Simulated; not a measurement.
# S6Sn2Cu4, r2SCAN: a self-consistent calculation at fixed positions

Program: an electronic-structure code (development build), plane waves with its own PAW datasets. The cell is a known structure type with other elements put in, then strained and with its atoms displaced. It was generated, and needn't be a real material.

## Input

Lengths are in Å, energies in eV and positions fractional. Keys for the starting density, mixing and convergence are left out.

```yaml
crystal:
  lattice:
    - [3.256188, 5.767064, -0.02754]
    - [3.495647, -5.905521, 0.112864]
    - [2.132094, 0.031064, -6.324109]
  atoms:
    - { symbol: S, position: [0.820043, 0.283156, 0.975466] }
    - { symbol: S, position: [0.241741, 0.743916, 0.535388] }
    - { symbol: Sn, position: [0.471741, 0.293776, 0.874702] }
    - { symbol: Sn, position: [0.273601, 0.456934, 0.398061] }
    - { symbol: S, position: [0.019539, 0.898837, 0.994553] }
    - { symbol: S, position: [0.90988, 0.03247, 0.509305] }
    - { symbol: Cu, position: [0.784693, 0.963122, 0.876085] }
    - { symbol: Cu, position: [0.939654, 0.770153, 0.436314] }
    - { symbol: Cu, position: [0.607997, 0.116221, 0.411829] }
    - { symbol: Cu, position: [0.105152, 0.604533, 0.87654] }
    - { symbol: S, position: [0.411715, 0.614954, 0.001335] }
    - { symbol: S, position: [0.604371, 0.403626, 0.49975] }
kpoints:
  mp_grid: { grid: [3, 3, 3], shift: [0.5, 0.0, 0.0] }
magnetization:
  spin_polarized: false
scf:
  occupations: { method: fermi_dirac }
  lower_state_search: "off"
hamiltonian:
  pseudopotentials: { kind: paw }
  xc: r2scan
basis:
  ecutwfc: 500
```

## Result

- Free energy: -44039.8235 eV per cell, -3669.9853 eV per atom (its zero depends on the PAW datasets)
- Energy extrapolated to zero smearing: -44039.7946 eV per cell
- Valence electrons: 140
- k-points at the start of the run: 14
- Spin: not polarised

Electrons near each atom are the smooth valence density's integral over a sphere (radii in Å: S 1.32, Sn 1.40, Cu 1.40). The spheres may overlap, only waves up to 11 Å⁻¹ are summed, and the values aren't ionic charges.

| Atom | Electrons |
|---|---|
| S 1 | 5.61 |
| S 2 | 5.53 |
| Sn 3 | 12.17 |
| Sn 4 | 12.21 |
| S 5 | 5.38 |
| S 6 | 5.56 |
| Cu 7 | 18.97 |
| Cu 8 | 18.88 |
| Cu 9 | 18.52 |
| Cu 10 | 19.14 |
| S 11 | 5.38 |
| S 12 | 5.56 |

Long-wave Fourier components of the smooth valence density, as its integral over the cell times exp(-iG·r), in electrons:

| h k l | d, Å | Re | Im |
|---|---|---|---|
| 0 0 1 | 6.349 | -7.11 | 12.2 |
| 1 -1 0 | 5.831 | -8.78 | 0.87 |
| 0 1 0 | 5.738 | 4.13 | 8.53 |
| 1 0 0 | 5.517 | 10.5 | 12.2 |
| 0 1 1 | 4.957 | -9.45 | -1.36 |
| 1 0 1 | 4.884 | 3.55 | 4.07 |
| 1 -1 1 | 4.346 | -4.70 | 12.1 |
| 1 -1 -1 | 4.246 | 4.40 | 15.1 |
| 0 1 -1 | 3.789 | -1.28 | 1.03 |
| 1 0 -1 | 3.691 | 5.26 | -9.95 |
| 1 -2 0 | 3.396 | 4.26 | 0.02 |
| 1 1 1 | 3.304 | -4.83 | -5.40 |
| 2 -1 0 | 3.259 | 4.73 | 3.68 |
| 1 1 0 | 3.210 | 6.05 | 76.1 |

This state isn't known to be the ground state.
